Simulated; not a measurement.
# Co9Ta3, PBE: a self-consistent calculation at fixed positions

Program: an electronic-structure code (development build), plane waves with its own PAW datasets. The cell matches entry 1538487 of the Crystallography Open Database, at 1.000 times its volume per atom.

## Input

Lengths are in Å, energies in eV and positions fractional. Keys for the starting density, mixing and convergence are left out.

```yaml
crystal:
  lattice:
    - [2.593338, 4.491789, 0.0]
    - [-2.593338, 4.491789, 0.0]
    - [-2.593338, 1.49726, 6.290334]
  atoms:
    - { symbol: Co, position: [0.5, 0.5, 0.0] }
    - { symbol: Co, position: [0.0, 0.5, 0.0] }
    - { symbol: Co, position: [0.5, 0.0, 0.0] }
    - { symbol: Co, position: [0.722, 0.556, 0.666] }
    - { symbol: Co, position: [0.722, 0.056, 0.666] }
    - { symbol: Co, position: [0.222, 0.056, 0.666] }
    - { symbol: Co, position: [0.278, 0.444, 0.334] }
    - { symbol: Co, position: [0.778, 0.944, 0.334] }
    - { symbol: Co, position: [0.278, 0.944, 0.334] }
    - { symbol: Ta, position: [0.0, 0.0, 0.0] }
    - { symbol: Ta, position: [0.222, 0.556, 0.666] }
    - { symbol: Ta, position: [0.778, 0.444, 0.334] }
kpoints:
  mp_grid: { grid: [4, 5, 3], shift: [0.0, 0.5, 0.0] }
magnetization:
  spin_polarized: false
scf:
  occupations: { method: fermi_dirac }
  lower_state_search: "off"
hamiltonian:
  pseudopotentials: { kind: paw }
  xc: pbe
basis:
  ecutwfc: 420
```

## Result

- Free energy: -75934.8713 eV per cell, -6327.9059 eV per atom (its zero depends on the PAW datasets)
- Energy extrapolated to zero smearing: -75934.6322 eV per cell
- Valence electrons: 192
- k-points at the start of the run: 31
- Spin: not polarised

Electrons near each atom are the smooth valence density's integral over a sphere (radii in Å: Co 1.39, Ta 1.40). The spheres may overlap, only waves up to 11 Å⁻¹ are summed, and the values aren't ionic charges.

| Atom | Electrons |
|---|---|
| Co 1 | 17.12 |
| Co 2 | 17.12 |
| Co 3 | 17.12 |
| Co 4 | 17.11 |
| Co 5 | 17.11 |
| Co 6 | 17.11 |
| Co 7 | 17.11 |
| Co 8 | 17.11 |
| Co 9 | 17.11 |
| Ta 10 | 11.55 |
| Ta 11 | 11.53 |
| Ta 12 | 11.53 |

Long-wave Fourier components of the smooth valence density, as its integral over the cell times exp(-iG·r), in electrons:

| h k l | d, Å | Re | Im |
|---|---|---|---|
| 0 0 1 | 6.290 | -0.43 | 0.00 |
| 0 1 1 | 4.370 | -7.30 | 0.00 |
| 1 1 0 | 4.370 | -7.30 | 0.00 |
| 1 0 0 | 4.370 | -7.30 | 0.00 |
| 0 1 0 | 4.056 | 4.89 | 0.00 |
| 1 0 -1 | 4.056 | 4.89 | 0.00 |
| 1 1 1 | 4.056 | 4.89 | 0.00 |
| 0 1 2 | 3.253 | -15.1 | 0.00 |
| 1 1 -1 | 3.253 | -15.1 | 0.00 |
| 1 0 1 | 3.253 | -15.1 | 0.00 |
| 0 0 2 | 3.145 | 0.69 | 0.00 |
| 0 1 -1 | 2.890 | -15.6 | 0.00 |
| 1 0 -2 | 2.890 | -15.5 | 0.00 |
| 1 1 2 | 2.890 | -15.5 | 0.00 |

This state isn't known to be the ground state.
